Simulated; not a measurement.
# Si6N8, r2SCAN: a self-consistent calculation at fixed positions

Program: an electronic-structure code (development build), plane waves with its own PAW datasets. The cell matches entry 2102552 of the Crystallography Open Database, at 1.048 times its volume per atom.

## Input

Lengths are in Å, energies in eV and positions fractional. Keys for the starting density, mixing and convergence are left out.

```yaml
crystal:
  lattice:
    - [7.72162734, 0.0, 0.0]
    - [-3.86081367, 6.6871233, 0.0]
    - [0.0, 0.0, 2.95202542]
  atoms:
    - { symbol: Si, position: [0.76848, 0.17457, 0.25] }
    - { symbol: Si, position: [0.59391, 0.76848, 0.75] }
    - { symbol: Si, position: [0.82543, 0.59391, 0.25] }
    - { symbol: Si, position: [0.23152, 0.82543, 0.75] }
    - { symbol: Si, position: [0.40609, 0.23152, 0.25] }
    - { symbol: Si, position: [0.17457, 0.40609, 0.75] }
    - { symbol: "N", position: [0.03049, 0.33026, 0.25] }
    - { symbol: "N", position: [0.70023, 0.03049, 0.75] }
    - { symbol: "N", position: [0.66974, 0.70023, 0.25] }
    - { symbol: "N", position: [0.96951, 0.66974, 0.75] }
    - { symbol: "N", position: [0.29977, 0.96951, 0.25] }
    - { symbol: "N", position: [0.33026, 0.29977, 0.75] }
    - { symbol: "N", position: [0.66666, 0.33333, 0.25] }
    - { symbol: "N", position: [0.33333, 0.66666, 0.75] }
kpoints:
  mp_grid: { grid: [3, 3, 6], shift: [0.0, 0.0, 0.0] }
magnetization:
  spin_polarized: false
scf:
  occupations: { method: fermi_dirac, width: 0.0565 }
  lower_state_search: "off"
hamiltonian:
  pseudopotentials: { kind: paw }
  xc: r2scan
basis:
  ecutwfc: 500
```

## Result

- Free energy: -6930.6007 eV per cell, -495.0429 eV per atom (its zero depends on the PAW datasets)
- Energy extrapolated to zero smearing: -6930.6007 eV per cell
- Valence electrons: 64
- k-points at the start of the run: 12
- Spin: not polarised

Electrons near each atom are the smooth valence density's integral over a sphere (radii in Å: Si 1.40, N 1.02). The spheres may overlap, only waves up to 11 Å⁻¹ are summed, and the values aren't ionic charges.

| Atom | Electrons |
|---|---|
| Si 1 | 5.35 |
| Si 2 | 5.35 |
| Si 3 | 5.35 |
| Si 4 | 5.35 |
| Si 5 | 5.35 |
| Si 6 | 5.35 |
| N 7 | 5.31 |
| N 8 | 5.31 |
| N 9 | 5.31 |
| N 10 | 5.31 |
| N 11 | 5.31 |
| N 12 | 5.31 |
| N 13 | 5.34 |
| N 14 | 5.34 |

Long-wave Fourier components of the smooth valence density, as its integral over the cell times exp(-iG·r), in electrons:

| h k l | d, Å | Re | Im |
|---|---|---|---|
| 0 1 0 | 6.687 | -4.42 | 0.00 |
| 1 0 0 | 6.687 | -4.42 | 0.00 |
| 1 -1 0 | 6.687 | -4.42 | 0.00 |
| 1 1 0 | 3.861 | -5.41 | 0.00 |
| 1 -2 0 | 3.861 | -5.41 | 0.00 |
| 2 -1 0 | 3.861 | -5.41 | 0.00 |
| 0 2 0 | 3.344 | -9.82 | 0.00 |
| 2 0 0 | 3.344 | -9.82 | 0.00 |
| 2 -2 0 | 3.344 | -9.82 | 0.00 |
| 0 1 1 | 2.701 | -5.64 | 0.00 |
| 0 1 -1 | 2.701 | 5.64 | 0.00 |
| 1 0 1 | 2.701 | 5.64 | 0.00 |
| 1 0 -1 | 2.701 | -5.64 | 0.00 |
| 1 -1 1 | 2.701 | -5.64 | 0.00 |

This state isn't known to be the ground state.
